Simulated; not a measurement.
# Ge, PBE: a self-consistent calculation at fixed positions

Program: an electronic-structure code (development build), plane waves with its own PAW datasets. The system is an isolated atom, molecule or cluster in a periodic box.

## Input

Lengths are in Å, energies in eV and positions fractional. Keys for the starting density, mixing and convergence are left out.

```yaml
crystal:
  lattice:
    - [9.154757, 0.0, 0.0]
    - [0.0, 9.154757, 0.0]
    - [0.0, 0.0, 9.154757]
  atoms:
    - { symbol: Ge, position: [0.5, 0.5, 0.5], spin: 2.0 }
kpoints:
  mp_grid: { grid: [1, 1, 1], shift: [0.0, 0.0, 0.0] }
magnetization:
  spin_polarized: true
scf:
  occupations: { method: gaussian, width: 0.0555 }
hamiltonian:
  pseudopotentials: { kind: paw }
  xc: pbe
basis:
  ecutwfc: 420
```

## Result

- Free energy: -4291.2554 eV per cell, -4291.2554 eV per atom (its zero depends on the PAW datasets)
- Energy extrapolated to zero smearing: -4291.2340 eV per cell
- Valence electrons: 14
- k-points at the start of the run: 1
- Spin: collinear
- Total spin moment of the cell: about 2.0 μB

Electrons near each atom are the smooth valence density's integral over a sphere (radii in Å: Ge 1.40). The spheres may overlap, only waves up to 11 Å⁻¹ are summed, and the values aren't ionic charges. The spin moments are the program's own, from other spheres that don't overlap.

| Atom | Electrons | Spin moment, μB |
|---|---|---|
| Ge 1 | 12.31 | 2.00 |

Long-wave Fourier components of the smooth valence density, as its integral over the cell times exp(-iG·r), in electrons:

| h k l | d, Å | Re | Im |
|---|---|---|---|
| 0 0 1 | 9.155 | -13.3 | 0.00 |
| 0 1 0 | 9.155 | -13.3 | 0.00 |
| 1 0 0 | 9.155 | -13.3 | 0.00 |
| 0 1 1 | 6.473 | 12.6 | 0.00 |
| 0 1 -1 | 6.473 | 12.6 | 0.00 |
| 1 0 1 | 6.473 | 12.6 | 0.00 |
| 1 0 -1 | 6.473 | 12.6 | 0.00 |
| 1 1 0 | 6.473 | 12.6 | 0.00 |
| 1 -1 0 | 6.473 | 12.6 | 0.00 |
| 1 1 1 | 5.285 | -12.0 | 0.00 |
| 1 1 -1 | 5.285 | -12.0 | 0.00 |
| 1 -1 1 | 5.285 | -12.0 | 0.00 |
| 1 -1 -1 | 5.285 | -12.0 | 0.00 |
| 0 0 2 | 4.577 | 11.5 | 0.00 |

This state isn't known to be the ground state.
